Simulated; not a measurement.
# P3Ag3Ca3, r2SCAN: a self-consistent calculation at fixed positions

Program: an electronic-structure code (development build), plane waves with its own PAW datasets. The cell is a slab in vacuum. It was generated, and needn't be a real material.

## Input

Lengths are in Å, energies in eV and positions fractional. Keys for the starting density, mixing and convergence are left out.

```yaml
crystal:
  lattice:
    - [7.038954, 0.0, 0.0]
    - [-0.076254, 4.216165, 0.0]
    - [0.0, 0.0, 16.565254]
  atoms:
    - { symbol: P, position: [0.432785, 0.015033, 0.172488] }
    - { symbol: P, position: [0.942197, 0.025833, 0.303462] }
    - { symbol: Ag, position: [0.812485, 0.967149, 0.146523] }
    - { symbol: Ag, position: [0.33779, 0.988166, 0.332084] }
    - { symbol: Ag, position: [0.197136, 0.031622, 0.051209] }
    - { symbol: Ca, position: [0.68692, 0.502531, 0.256545] }
    - { symbol: Ca, position: [0.154466, 0.507291, 0.179786] }
    - { symbol: Ca, position: [0.515302, 0.526583, 0.038326] }
    - { symbol: P, position: [0.89854, 0.479675, 0.038651] }
kpoints:
  mp_grid: { grid: [3, 4, 1], shift: [0.5, 0.0, 0.0] }
magnetization:
  spin_polarized: false
scf:
  occupations: { method: cold, width: 0.0101 }
  lower_state_search: "off"
hamiltonian:
  pseudopotentials: { kind: paw }
  xc: r2scan
basis:
  ecutwfc: 500
```

## Result

- Free energy: -30556.3501 eV per cell, -3395.1500 eV per atom (its zero depends on the PAW datasets)
- Energy extrapolated to zero smearing: -30556.3502 eV per cell
- Valence electrons: 102
- k-points at the start of the run: 7
- Spin: not polarised

Electrons near each atom are the smooth valence density's integral over a sphere (radii in Å: P 1.39, Ag 1.40, Ca 1.40). The spheres may overlap, only waves up to 11 Å⁻¹ are summed, and the values aren't ionic charges.

| Atom | Electrons |
|---|---|
| P 1 | 4.49 |
| P 2 | 4.24 |
| Ag 3 | 18.10 |
| Ag 4 | 17.88 |
| Ag 5 | 18.03 |
| Ca 6 | 8.45 |
| Ca 7 | 8.47 |
| Ca 8 | 8.41 |
| P 9 | 4.26 |

Long-wave Fourier components of the smooth valence density, as its integral over the cell times exp(-iG·r), in electrons:

| h k l | d, Å | Re | Im |
|---|---|---|---|
| 0 0 1 | 16.565 | 38.4 | -68.0 |
| 0 0 2 | 8.283 | -8.46 | -26.1 |
| 1 0 0 | 7.038 | 0.20 | -11.1 |
| 1 0 1 | 6.477 | 5.04 | 0.64 |
| 1 0 -1 | 6.477 | 11.1 | -0.54 |
| 0 0 3 | 5.522 | 12.0 | -15.0 |
| 1 0 2 | 5.363 | 13.2 | -22.8 |
| 1 0 -2 | 5.363 | -8.71 | 2.92 |
| 1 0 3 | 4.344 | -23.2 | -27.7 |
| 1 0 -3 | 4.344 | -2.56 | -20.1 |
| 0 1 0 | 4.216 | 27.2 | 1.66 |
| 0 0 4 | 4.141 | -5.14 | -22.8 |
| 0 1 1 | 4.086 | 6.12 | -20.0 |
| 0 1 -1 | 4.086 | 1.36 | 18.8 |

This state isn't known to be the ground state.
